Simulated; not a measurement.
# Na2V2F4O4, PBE: a self-consistent calculation at fixed positions

Program: an electronic-structure code (development build), plane waves with its own PAW datasets. The cell is strained, with displaced atoms. It was generated, and needn't be a real material.

## Input

Lengths are in Å, energies in eV and positions fractional. Keys for the starting density, mixing and convergence are left out.

```yaml
crystal:
  lattice:
    - [6.60175925, 0.07215598, -0.0579046]
    - [0.04048132, 3.68487467, -0.05038355]
    - [-2.64430201, -0.12327299, 6.97506185]
  atoms:
    - { symbol: Na, position: [0.64202619, 0.75240447, 0.20149852] }
    - { symbol: Na, position: [0.37580123, 0.24385105, 0.79575029] }
    - { symbol: V, position: [0.15235528, 0.24766441, 0.23287361] }
    - { symbol: V, position: [0.85674832, 0.73773317, 0.78794591] }
    - { symbol: F, position: [0.61154209, 0.75938728, 0.87016765] }
    - { symbol: F, position: [0.36937576, 0.25575511, 0.09613604] }
    - { symbol: F, position: [0.15252447, 0.74477172, 0.7606707] }
    - { symbol: F, position: [0.84844146, 0.24021561, 0.22984339] }
    - { symbol: O, position: [0.89906738, 0.21712331, 0.85919387] }
    - { symbol: O, position: [0.08144989, 0.74159383, 0.13629203] }
    - { symbol: O, position: [0.73546143, 0.74895768, 0.55620651] }
    - { symbol: O, position: [0.27570934, 0.28635887, 0.43086917] }
kpoints:
  mp_grid: { grid: [3, 5, 3], shift: [0.0, 0.5, 0.0] }
magnetization:
  spin_polarized: false
scf:
  occupations: { method: fermi_dirac }
  lower_state_search: "off"
hamiltonian:
  pseudopotentials: { kind: paw }
  xc: pbe
basis:
  ecutwfc: 420
```

## Result

- Free energy: -14309.0886 eV per cell, -1192.4241 eV per atom (its zero depends on the PAW datasets)
- Energy extrapolated to zero smearing: -14309.0883 eV per cell
- Valence electrons: 96
- k-points at the start of the run: 23
- Spin: not polarised

Electrons near each atom are the smooth valence density's integral over a sphere (radii in Å: Na 1.40, V 1.40, F 0.96, O 0.95). The spheres may overlap, only waves up to 11 Å⁻¹ are summed, and the values aren't ionic charges.

| Atom | Electrons |
|---|---|
| Na 1 | 8.31 |
| Na 2 | 8.34 |
| V 3 | 14.49 |
| V 4 | 13.67 |
| F 5 | 6.72 |
| F 6 | 6.68 |
| F 7 | 6.68 |
| F 8 | 6.69 |
| O 9 | 5.64 |
| O 10 | 5.60 |
| O 11 | 5.65 |
| O 12 | 6.08 |

Long-wave Fourier components of the smooth valence density, as its integral over the cell times exp(-iG·r), in electrons:

| h k l | d, Å | Re | Im |
|---|---|---|---|
| 0 0 1 | 6.950 | 17.2 | 0.62 |
| 1 0 0 | 6.152 | 8.80 | 0.32 |
| 1 0 -1 | 5.757 | 9.93 | 2.02 |
| 1 0 1 | 3.951 | -8.31 | -0.93 |
| 0 1 0 | 3.683 | -0.24 | 0.22 |
| 1 0 -2 | 3.643 | -9.10 | -0.08 |
| 0 0 2 | 3.475 | -32.9 | 2.07 |
| 0 1 -1 | 3.292 | 20.5 | -0.69 |
| 2 0 -1 | 3.288 | 26.2 | -0.90 |
| 0 1 1 | 3.219 | -17.2 | 0.57 |
| 1 1 0 | 3.175 | -25.9 | 2.90 |
| 1 1 -1 | 3.149 | 13.8 | -0.30 |
| 1 -1 0 | 3.145 | 26.0 | 0.70 |
| 2 0 0 | 3.076 | -14.3 | 1.54 |

This state isn't known to be the ground state.
